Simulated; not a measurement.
# BrLaO4Bi2, a composed functional: a self-consistent calculation at fixed positions

Program: an electronic-structure code (development build), plane waves with its own PAW datasets. The cell is a known structure type with other elements put in, at an estimated volume, with no exact symmetry. It was generated, and needn't be a real material.

## Input

Lengths are in Å, energies in eV and positions fractional. Keys for the starting density, mixing and convergence are left out.

```yaml
crystal:
  lattice:
    - [3.78251819, -0.0197573, 0.13487086]
    - [-0.0197573, 3.83804442, -0.03603194]
    - [0.31883772, -0.08518033, 9.40273379]
  atoms:
    - { symbol: Br, position: [0.981653, 0.011241, 0.492528] }
    - { symbol: La, position: [0.016291, 0.984412, 0.998641] }
    - { symbol: O, position: [0.502942, 0.978658, 0.857819] }
    - { symbol: O, position: [0.027915, 0.499936, 0.849822] }
    - { symbol: O, position: [0.47964, 0.990859, 0.144529] }
    - { symbol: O, position: [0.024975, 0.524904, 0.140116] }
    - { symbol: Bi, position: [0.527364, 0.504892, 0.729747] }
    - { symbol: Bi, position: [0.475902, 0.502348, 0.264332] }
kpoints:
  mp_grid: { grid: [5, 5, 2], shift: [0.0, 0.5, 0.0] }
magnetization:
  spin_polarized: false
scf:
  occupations: { method: gaussian, width: 0.0103 }
  lower_state_search: "off"
hamiltonian:
  pseudopotentials: { kind: paw }
  xc: { exchange: r2scan, correlation: pbesol }
basis:
  ecutwfc: 500
```

## Result

- Free energy: -36210.8278 eV per cell, -4526.3535 eV per atom (its zero depends on the PAW datasets)
- Energy extrapolated to zero smearing: -36210.8278 eV per cell
- Valence electrons: 72
- k-points at the start of the run: 26
- Spin: not polarised

Electrons near each atom are the smooth valence density's integral over a sphere (radii in Å: Br 1.40, La 1.40, O 0.95, Bi 1.40). The spheres may overlap, only waves up to 11 Å⁻¹ are summed, and the values aren't ionic charges.

| Atom | Electrons |
|---|---|
| Br 1 | 6.14 |
| La 2 | 8.59 |
| O 3 | 5.82 |
| O 4 | 5.81 |
| O 5 | 5.82 |
| O 6 | 5.82 |
| Bi 7 | 12.73 |
| Bi 8 | 12.73 |

Long-wave Fourier components of the smooth valence density, as its integral over the cell times exp(-iG·r), in electrons:

| h k l | d, Å | Re | Im |
|---|---|---|---|
| 0 0 1 | 9.384 | 14.8 | -0.11 |
| 0 0 2 | 4.692 | -14.7 | -0.34 |
| 0 1 0 | 3.837 | -9.34 | 2.47 |
| 1 0 0 | 3.776 | -9.19 | -2.14 |
| 1 0 1 | 3.590 | 0.12 | -2.28 |
| 0 1 -1 | 3.574 | 3.61 | 2.25 |
| 0 1 1 | 3.530 | 3.89 | 1.41 |
| 1 0 -1 | 3.422 | 6.65 | -2.49 |
| 0 0 3 | 3.128 | -10.5 | -0.66 |
| 1 0 2 | 3.047 | 22.3 | 0.95 |
| 0 1 -2 | 2.997 | 22.1 | -1.46 |
| 0 1 2 | 2.945 | 22.3 | 0.51 |
| 1 0 -2 | 2.847 | 20.5 | -0.35 |
| 1 -1 0 | 2.704 | 2.51 | 1.01 |

This state isn't known to be the ground state.
